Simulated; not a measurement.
# CsZn4P3, PBE: a self-consistent calculation at fixed positions

Program: an electronic-structure code (development build), plane waves with its own PAW datasets. The cell is a known structure type with other elements put in, then strained and with its atoms displaced. It was generated, and needn't be a real material.

## Input

Lengths are in Å, energies in eV and positions fractional. Keys for the starting density, mixing and convergence are left out.

```yaml
crystal:
  lattice:
    - [4.125268, -0.066471, 0.014312]
    - [-0.066471, 4.120382, -0.081172]
    - [0.036204, -0.205333, 10.316385]
  atoms:
    - { symbol: Cs, position: [0.988218, 0.005975, 0.496913] }
    - { symbol: Zn, position: [0.005052, 0.493404, 0.153484] }
    - { symbol: Zn, position: [0.499024, 0.016904, 0.147074] }
    - { symbol: Zn, position: [0.998803, 0.491951, 0.84632] }
    - { symbol: Zn, position: [0.497904, 0.998165, 0.846365] }
    - { symbol: P, position: [0.503125, 0.510327, 0.284879] }
    - { symbol: P, position: [0.497123, 0.494579, 0.711758] }
    - { symbol: P, position: [0.999114, 0.003151, 0.001579] }
kpoints:
  mp_grid: { grid: [5, 5, 2], shift: [0.5, 0.5, 0.0] }
magnetization:
  spin_polarized: false
scf:
  occupations: { method: fermi_dirac }
  lower_state_search: "off"
hamiltonian:
  pseudopotentials: { kind: paw }
  xc: pbe
basis:
  ecutwfc: 420
```

## Result

- Free energy: -21216.3873 eV per cell, -2652.0484 eV per atom (its zero depends on the PAW datasets)
- Energy extrapolated to zero smearing: -21216.3864 eV per cell
- Valence electrons: 72
- k-points at the start of the run: 26
- Spin: not polarised

Electrons near each atom are the smooth valence density's integral over a sphere (radii in Å: Cs 1.40, Zn 1.40, P 1.39). The spheres may overlap, only waves up to 11 Å⁻¹ are summed, and the values aren't ionic charges.

| Atom | Electrons |
|---|---|
| Cs 1 | 6.70 |
| Zn 2 | 11.29 |
| Zn 3 | 11.28 |
| Zn 4 | 11.25 |
| Zn 5 | 11.25 |
| P 6 | 4.50 |
| P 7 | 4.49 |
| P 8 | 4.65 |

Long-wave Fourier components of the smooth valence density, as its integral over the cell times exp(-iG·r), in electrons:

| h k l | d, Å | Re | Im |
|---|---|---|---|
| 0 0 1 | 10.310 | 21.1 | 0.06 |
| 0 0 2 | 5.155 | -10.9 | -0.25 |
| 1 0 0 | 4.124 | 1.68 | -0.04 |
| 0 1 0 | 4.116 | 1.67 | -1.96 |
| 0 1 -1 | 3.876 | 0.39 | -1.11 |
| 1 0 1 | 3.837 | -0.87 | -0.86 |
| 1 0 -1 | 3.821 | -0.59 | -0.24 |
| 0 1 1 | 3.772 | -0.70 | -0.77 |
| 0 0 3 | 3.437 | -33.1 | -1.29 |
| 0 1 -2 | 3.280 | 11.3 | 0.26 |
| 1 0 2 | 3.230 | 8.30 | 0.78 |
| 1 0 -2 | 3.211 | 8.80 | 0.00 |
| 0 1 2 | 3.157 | 8.54 | 0.27 |
| 1 -1 0 | 2.961 | -25.1 | 0.45 |

This state isn't known to be the ground state.
